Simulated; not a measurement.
# Ga4Li2Ru2InNSc3, r2SCAN: a self-consistent calculation at fixed positions

Program: an electronic-structure code (development build), plane waves with its own PAW datasets. The cell is a stack of two films. It was generated, and needn't be a real material.

## Input

Lengths are in Å, energies in eV and positions fractional. Keys for the starting density, mixing and convergence are left out.

```yaml
crystal:
  lattice:
    - [4.398595, 0.018932, 0.013108]
    - [0.018932, 4.540902, 0.006584]
    - [0.032366, 0.016256, 11.035345]
  atoms:
    - { symbol: Ga, position: [0.580442, 0.114735, 0.078746] }
    - { symbol: Ga, position: [0.094915, 0.66219, 0.340794] }
    - { symbol: Ga, position: [0.123071, 0.625556, 0.049265] }
    - { symbol: Ga, position: [0.593351, 0.115717, 0.329306] }
    - { symbol: Li, position: [0.646422, 0.610784, 0.209864] }
    - { symbol: Li, position: [0.119676, 0.129551, 0.479995] }
    - { symbol: Ru, position: [0.116146, 0.124274, 0.215934] }
    - { symbol: Ru, position: [0.566239, 0.63271, 0.462245] }
    - { symbol: In, position: [0.857299, 0.011481, 0.877028] }
    - { symbol: "N", position: [0.374086, 0.449815, 0.678198] }
    - { symbol: Sc, position: [0.322955, 0.960341, 0.663595] }
    - { symbol: Sc, position: [0.328997, 0.416984, 0.889217] }
    - { symbol: Sc, position: [0.876815, 0.497878, 0.671887] }
kpoints:
  mp_grid: { grid: [4, 4, 2], shift: [0.5, 0.0, 0.0] }
magnetization:
  spin_polarized: false
scf:
  occupations: { method: fermi_dirac }
  lower_state_search: "off"
hamiltonian:
  pseudopotentials: { kind: paw }
  xc: r2scan
basis:
  ecutwfc: 500
```

## Result

- Free energy: -39773.6815 eV per cell, -3059.5140 eV per atom (its zero depends on the PAW datasets)
- Energy extrapolated to zero smearing: -39773.5500 eV per cell
- Valence electrons: 141
- k-points at the start of the run: 16
- Spin: not polarised

Electrons near each atom are the smooth valence density's integral over a sphere (radii in Å: Ga 1.40, Li 1.40, Ru 1.40, In 1.40, N 1.02, Sc 1.40). The spheres may overlap, only waves up to 11 Å⁻¹ are summed, and the values aren't ionic charges.

| Atom | Electrons |
|---|---|
| Ga 1 | 12.13 |
| Ga 2 | 12.19 |
| Ga 3 | 12.19 |
| Ga 4 | 12.20 |
| Li 5 | 3.00 |
| Li 6 | 2.87 |
| Ru 7 | 15.19 |
| Ru 8 | 15.08 |
| In 9 | 11.67 |
| N 10 | 4.83 |
| Sc 11 | 9.60 |
| Sc 12 | 9.82 |
| Sc 13 | 9.67 |

Long-wave Fourier components of the smooth valence density, as its integral over the cell times exp(-iG·r), in electrons:

| h k l | d, Å | Re | Im |
|---|---|---|---|
| 0 0 1 | 11.035 | 0.89 | -15.3 |
| 0 0 2 | 5.518 | -5.54 | 4.62 |
| 0 1 0 | 4.541 | 1.72 | -1.38 |
| 1 0 0 | 4.398 | -2.12 | -9.55 |
| 0 1 1 | 4.203 | 7.94 | -23.9 |
| 0 1 -1 | 4.195 | 12.1 | -2.60 |
| 1 0 1 | 4.094 | 9.32 | -6.04 |
| 1 0 -1 | 4.078 | 13.0 | -2.85 |
| 0 0 3 | 3.678 | 16.9 | -4.52 |
| 0 1 2 | 3.511 | -17.1 | 12.3 |
| 0 1 -2 | 3.501 | -7.52 | 14.3 |
| 1 0 2 | 3.449 | -19.4 | 4.49 |
| 1 0 -2 | 3.429 | -4.30 | 5.71 |
| 1 1 0 | 3.173 | -0.67 | 17.6 |

This state isn't known to be the ground state.
